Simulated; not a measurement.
# Pb2F2Cl2, PBE: a self-consistent calculation at fixed positions

Program: an electronic-structure code (development build), plane waves with its own PAW datasets. The cell is strained, with displaced atoms. It was generated, and needn't be a real material.

## Input

Lengths are in Å, energies in eV and positions fractional. Keys for the starting density, mixing and convergence are left out.

```yaml
crystal:
  lattice:
    - [4.121707, -0.019618, 0.092877]
    - [-0.019618, 4.134648, -0.058508]
    - [0.163744, -0.10315, 7.316734]
  atoms:
    - { symbol: Pb, position: [0.258072, 0.303039, 0.20582] }
    - { symbol: Pb, position: [0.778065, 0.768569, 0.775597] }
    - { symbol: F, position: [0.2682, 0.751365, 0.992257] }
    - { symbol: F, position: [0.744368, 0.276524, 0.981306] }
    - { symbol: Cl, position: [0.240723, 0.265493, 0.646466] }
    - { symbol: Cl, position: [0.732388, 0.758653, 0.34452] }
kpoints:
  mp_grid: { grid: [5, 4, 3], shift: [0.5, 0.0, 0.5] }
magnetization:
  spin_polarized: false
scf:
  occupations: { method: fermi_dirac }
  lower_state_search: "off"
hamiltonian:
  pseudopotentials: { kind: paw }
  xc: pbe
basis:
  ecutwfc: 420
```

## Result

- Free energy: -27593.6347 eV per cell, -4598.9391 eV per atom (its zero depends on the PAW datasets)
- Energy extrapolated to zero smearing: -27593.6347 eV per cell
- Valence electrons: 56
- k-points at the start of the run: 31
- Spin: not polarised

Electrons near each atom are the smooth valence density's integral over a sphere (radii in Å: Pb 1.40, F 0.96, Cl 1.28). The spheres may overlap, only waves up to 11 Å⁻¹ are summed, and the values aren't ionic charges.

| Atom | Electrons |
|---|---|
| Pb 1 | 11.72 |
| Pb 2 | 11.73 |
| F 3 | 6.66 |
| F 4 | 6.66 |
| Cl 5 | 6.21 |
| Cl 6 | 6.20 |

Long-wave Fourier components of the smooth valence density, as its integral over the cell times exp(-iG·r), in electrons:

| h k l | d, Å | Re | Im |
|---|---|---|---|
| 0 0 1 | 7.309 | 11.5 | 1.24 |
| 0 1 0 | 4.133 | -3.20 | 0.55 |
| 1 0 0 | 4.119 | 0.01 | -0.12 |
| 1 0 1 | 3.659 | -10.9 | 1.70 |
| 0 0 2 | 3.655 | -6.88 | -0.04 |
| 0 1 -1 | 3.642 | 7.57 | -3.66 |
| 0 1 1 | 3.556 | -10.3 | 2.49 |
| 1 0 -1 | 3.521 | 9.35 | -3.20 |
| 1 -1 0 | 2.930 | 10.3 | 2.17 |
| 1 1 0 | 2.905 | -9.60 | 3.30 |
| 1 0 2 | 2.796 | -14.0 | -1.08 |
| 0 1 -2 | 2.777 | 11.1 | -2.75 |
| 1 -1 1 | 2.769 | -8.72 | -1.15 |
| 1 1 1 | 2.711 | 11.4 | 0.31 |

This state isn't known to be the ground state.
